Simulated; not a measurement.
# S4BInCd, PBE: a self-consistent calculation at fixed positions

Program: an electronic-structure code (development build), plane waves with its own PAW datasets. The cell is a known structure type with other elements put in, then strained and with its atoms displaced. It was generated, and needn't be a real material.

## Input

Lengths are in Å, energies in eV and positions fractional. Keys for the starting density, mixing and convergence are left out.

```yaml
crystal:
  lattice:
    - [3.838246, 0.074304, -0.094997]
    - [-1.854774, 3.28828, 0.133773]
    - [-0.308769, 0.323801, 12.503361]
  atoms:
    - { symbol: S, position: [0.020763, 0.985564, 0.358275] }
    - { symbol: S, position: [0.391373, 0.673066, 0.105332] }
    - { symbol: B, position: [0.274652, 0.642948, 0.288066] }
    - { symbol: In, position: [0.315757, 0.628324, 0.808176] }
    - { symbol: Cd, position: [0.077482, 0.032749, 0.540002] }
    - { symbol: S, position: [0.601422, 0.303525, 0.926757] }
    - { symbol: S, position: [0.347937, 0.729412, 0.588868] }
kpoints:
  mp_grid: { grid: [5, 5, 2], shift: [0.0, 0.0, 0.5] }
magnetization:
  spin_polarized: false
scf:
  occupations: { method: fermi_dirac, width: 0.0478 }
  lower_state_search: "off"
hamiltonian:
  pseudopotentials: { kind: paw }
  xc: pbe
basis:
  ecutwfc: 420
```

## Result

- Free energy: -17611.5307 eV per cell, -2515.9330 eV per atom (its zero depends on the PAW datasets)
- Energy extrapolated to zero smearing: -17611.5194 eV per cell
- Valence electrons: 60
- k-points at the start of the run: 25
- Spin: not polarised

Electrons near each atom are the smooth valence density's integral over a sphere (radii in Å: S 1.32, B 1.15, In 1.40, Cd 1.40). The spheres may overlap, only waves up to 11 Å⁻¹ are summed, and the values aren't ionic charges.

| Atom | Electrons |
|---|---|
| S 1 | 5.30 |
| S 2 | 4.89 |
| B 3 | 2.12 |
| In 4 | 11.38 |
| Cd 5 | 19.55 |
| S 6 | 5.14 |
| S 7 | 6.04 |

Long-wave Fourier components of the smooth valence density, as its integral over the cell times exp(-iG·r), in electrons:

| h k l | d, Å | Re | Im |
|---|---|---|---|
| 0 0 1 | 12.479 | -13.8 | 11.3 |
| 0 0 2 | 6.239 | 10.7 | -0.76 |
| 0 0 3 | 4.160 | -15.9 | 10.4 |
| 1 0 0 | 3.379 | 5.61 | -18.8 |
| 0 1 0 | 3.320 | 7.70 | 7.19 |
| 1 0 -1 | 3.276 | -23.8 | 9.29 |
| 1 -1 0 | 3.262 | 8.80 | 5.87 |
| 0 1 1 | 3.252 | -20.9 | -1.66 |
| 1 0 1 | 3.247 | -10.9 | 3.98 |
| 1 -1 -1 | 3.211 | -11.5 | 6.60 |
| 0 1 -1 | 3.167 | -16.0 | 4.40 |
| 0 0 4 | 3.120 | 1.24 | -22.3 |
| 1 -1 1 | 3.104 | -18.2 | 2.57 |
| 0 1 2 | 2.998 | 15.6 | -13.9 |

This state isn't known to be the ground state.
